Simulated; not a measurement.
# ScSi2Co3, PBE: a self-consistent calculation at fixed positions

Program: an electronic-structure code (development build), plane waves with its own PAW datasets. The cell is a known structure type with other elements put in, then strained and with its atoms displaced. It was generated, and needn't be a real material.

## Input

Lengths are in Å, energies in eV and positions fractional. Keys for the starting density, mixing and convergence are left out.

```yaml
crystal:
  lattice:
    - [5.493705, 0.02749, -0.073843]
    - [-2.723046, 4.628927, 0.078935]
    - [-0.045499, 0.029892, 3.305066]
  atoms:
    - { symbol: Sc, position: [0.069975, 0.065009, 0.99995] }
    - { symbol: Si, position: [0.33657, 0.686075, 0.943547] }
    - { symbol: Si, position: [0.643883, 0.28632, 0.015278] }
    - { symbol: Co, position: [0.462255, 0.018146, 0.580645] }
    - { symbol: Co, position: [0.518033, 0.525499, 0.50422] }
    - { symbol: Co, position: [0.036939, 0.522158, 0.518385] }
kpoints:
  mp_grid: { grid: [4, 4, 5], shift: [0.0, 0.5, 0.5] }
magnetization:
  spin_polarized: false
scf:
  occupations: { method: fermi_dirac, width: 0.0198 }
  lower_state_search: "off"
hamiltonian:
  pseudopotentials: { kind: paw }
  xc: pbe
basis:
  ecutwfc: 420
```

## Result

- Free energy: -18786.9093 eV per cell, -3131.1515 eV per atom (its zero depends on the PAW datasets)
- Energy extrapolated to zero smearing: -18786.9072 eV per cell
- Valence electrons: 70
- k-points at the start of the run: 40
- Spin: not polarised

Electrons near each atom are the smooth valence density's integral over a sphere (radii in Å: Sc 1.40, Si 1.40, Co 1.39). The spheres may overlap, only waves up to 11 Å⁻¹ are summed, and the values aren't ionic charges.

| Atom | Electrons |
|---|---|
| Sc 1 | 9.41 |
| Si 2 | 4.71 |
| Si 3 | 4.24 |
| Co 4 | 17.67 |
| Co 5 | 16.93 |
| Co 6 | 17.08 |

Long-wave Fourier components of the smooth valence density, as its integral over the cell times exp(-iG·r), in electrons:

| h k l | d, Å | Re | Im |
|---|---|---|---|
| 1 0 0 | 4.749 | -9.97 | -9.14 |
| 1 -1 0 | 4.705 | -8.45 | -3.25 |
| 0 1 0 | 4.642 | -8.38 | -0.73 |
| 0 0 1 | 3.304 | -28.5 | 8.84 |
| 1 -1 -1 | 2.746 | 13.0 | 8.52 |
| 2 -1 0 | 2.746 | -6.65 | 8.79 |
| 1 0 -1 | 2.730 | 12.8 | 6.20 |
| 0 1 1 | 2.715 | 18.0 | -0.68 |
| 1 1 0 | 2.708 | -6.40 | -4.31 |
| 1 0 1 | 2.694 | 16.7 | -3.39 |
| 1 -2 0 | 2.684 | -3.83 | -5.35 |
| 0 1 -1 | 2.669 | 17.7 | -8.68 |
| 1 -1 1 | 2.663 | 15.9 | -4.99 |
| 2 0 0 | 2.374 | 33.0 | -6.29 |

This state isn't known to be the ground state.
